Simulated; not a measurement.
# Sb2Ni2Sm, PBE: a self-consistent calculation at fixed positions

Program: an electronic-structure code (development build), plane waves with its own PAW datasets. The cell is disordered. It was generated, and needn't be a real material.

## Input

Lengths are in Å, energies in eV and positions fractional. Keys for the starting density, mixing and convergence are left out.

```yaml
crystal:
  lattice:
    - [4.628562, -0.025345, -0.927847]
    - [-0.173324, 4.856843, 0.236465]
    - [0.567693, -0.553282, 4.32705]
  atoms:
    - { symbol: Sb, position: [0.628198, 0.176899, 0.237137] }
    - { symbol: Sb, position: [0.972711, 0.866717, 0.967846] }
    - { symbol: Ni, position: [0.848961, 0.39677, 0.725792] }
    - { symbol: Ni, position: [0.313326, 0.206731, 0.774488] }
    - { symbol: Sm, position: [0.355839, 0.680414, 0.457188] }
kpoints:
  mp_grid: { grid: [4, 4, 4], shift: [0.5, 0.0, 0.0] }
magnetization:
  spin_polarized: false
scf:
  occupations: { method: fermi_dirac }
  lower_state_search: "off"
hamiltonian:
  pseudopotentials: { kind: paw }
  xc: pbe
basis:
  ecutwfc: 420
```

## Result

- Free energy: -32888.8566 eV per cell, -6577.7713 eV per atom (its zero depends on the PAW datasets)
- Energy extrapolated to zero smearing: -32888.4611 eV per cell
- Valence electrons: 82
- k-points at the start of the run: 32
- Spin: not polarised

Electrons near each atom are the smooth valence density's integral over a sphere (radii in Å: Sb 1.40, Ni 1.38, Sm 1.40). The spheres may overlap, only waves up to 11 Å⁻¹ are summed, and the values aren't ionic charges.

| Atom | Electrons |
|---|---|
| Sb 1 | 13.42 |
| Sb 2 | 13.40 |
| Ni 3 | 17.76 |
| Ni 4 | 17.79 |
| Sm 5 | 13.85 |

Long-wave Fourier components of the smooth valence density, as its integral over the cell times exp(-iG·r), in electrons:

| h k l | d, Å | Re | Im |
|---|---|---|---|
| 0 1 0 | 4.842 | -0.41 | -15.9 |
| 1 0 0 | 4.703 | -0.84 | -0.75 |
| 0 0 1 | 4.373 | 0.89 | 18.8 |
| 1 -1 0 | 3.471 | -8.59 | -13.8 |
| 0 1 -1 | 3.394 | -1.43 | 6.64 |
| 1 0 -1 | 3.322 | 6.16 | -7.29 |
| 1 1 0 | 3.284 | 3.74 | 2.45 |
| 0 1 1 | 3.115 | 26.4 | -11.7 |
| 1 0 1 | 3.095 | 17.4 | 17.4 |
| 1 1 -1 | 2.773 | -22.2 | 28.0 |
| 1 -1 1 | 2.732 | 24.7 | -4.72 |
| 1 -1 -1 | 2.706 | 0.33 | -20.3 |
| 1 1 1 | 2.500 | 11.5 | -4.88 |
| 0 2 0 | 2.421 | -16.5 | 1.65 |

This state isn't known to be the ground state.
